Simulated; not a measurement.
# BaRuAs3, PBE: a self-consistent calculation at fixed positions

Program: an electronic-structure code (development build), plane waves with its own PAW datasets. The cell is a known structure type with other elements put in, at an estimated volume. It was generated, and needn't be a real material.

## Input

Lengths are in Å, energies in eV and positions fractional. Keys for the starting density, mixing and convergence are left out.

```yaml
crystal:
  lattice:
    - [4.785507, 0.0, 0.0]
    - [0.0, 4.785507, 0.0]
    - [0.0, 0.0, 4.785507]
  atoms:
    - { symbol: Ba, position: [0.5, 0.5, 0.5] }
    - { symbol: Ru, position: [0.0, 0.0, 0.0] }
    - { symbol: As, position: [0.0, 0.5, 0.0] }
    - { symbol: As, position: [0.5, 0.0, 0.0] }
    - { symbol: As, position: [0.0, 0.0, 0.5] }
kpoints:
  mp_grid: { grid: [4, 4, 4], shift: [0.0, 0.0, 0.0] }
magnetization:
  spin_polarized: false
scf:
  occupations: { method: cold, width: 0.1083 }
  lower_state_search: "off"
hamiltonian:
  pseudopotentials: { kind: paw }
  xc: pbe
basis:
  ecutwfc: 420
```

## Result

- Free energy: -26396.8971 eV per cell, -5279.3794 eV per atom (its zero depends on the PAW datasets)
- Energy extrapolated to zero smearing: -26396.8904 eV per cell
- Valence electrons: 71
- k-points at the start of the run: 10
- Spin: not polarised

Electrons near each atom are the smooth valence density's integral over a sphere (radii in Å: Ba 1.40, Ru 1.40, As 1.40). The spheres may overlap, only waves up to 11 Å⁻¹ are summed, and the values aren't ionic charges.

| Atom | Electrons |
|---|---|
| Ba 1 | 7.40 |
| Ru 2 | 15.60 |
| As 3 | 14.16 |
| As 4 | 14.16 |
| As 5 | 14.16 |

Long-wave Fourier components of the smooth valence density, as its integral over the cell times exp(-iG·r), in electrons:

| h k l | d, Å | Re | Im |
|---|---|---|---|
| 0 0 1 | 4.785 | 19.2 | 0.00 |
| 0 1 0 | 4.785 | 19.2 | 0.00 |
| 1 0 0 | 4.785 | 19.2 | 0.00 |
| 0 1 1 | 3.384 | 3.99 | 0.00 |
| 0 1 -1 | 3.384 | 3.99 | 0.00 |
| 1 0 1 | 3.384 | 3.99 | 0.00 |
| 1 0 -1 | 3.384 | 3.99 | 0.00 |
| 1 1 0 | 3.384 | 3.99 | 0.00 |
| 1 -1 0 | 3.384 | 3.99 | 0.00 |
| 1 1 1 | 2.763 | -22.3 | 0.00 |
| 1 1 -1 | 2.763 | -22.3 | 0.00 |
| 1 -1 1 | 2.763 | -22.3 | 0.00 |
| 1 -1 -1 | 2.763 | -22.3 | 0.00 |
| 0 0 2 | 2.393 | 34.8 | 0.00 |

This state isn't known to be the ground state.
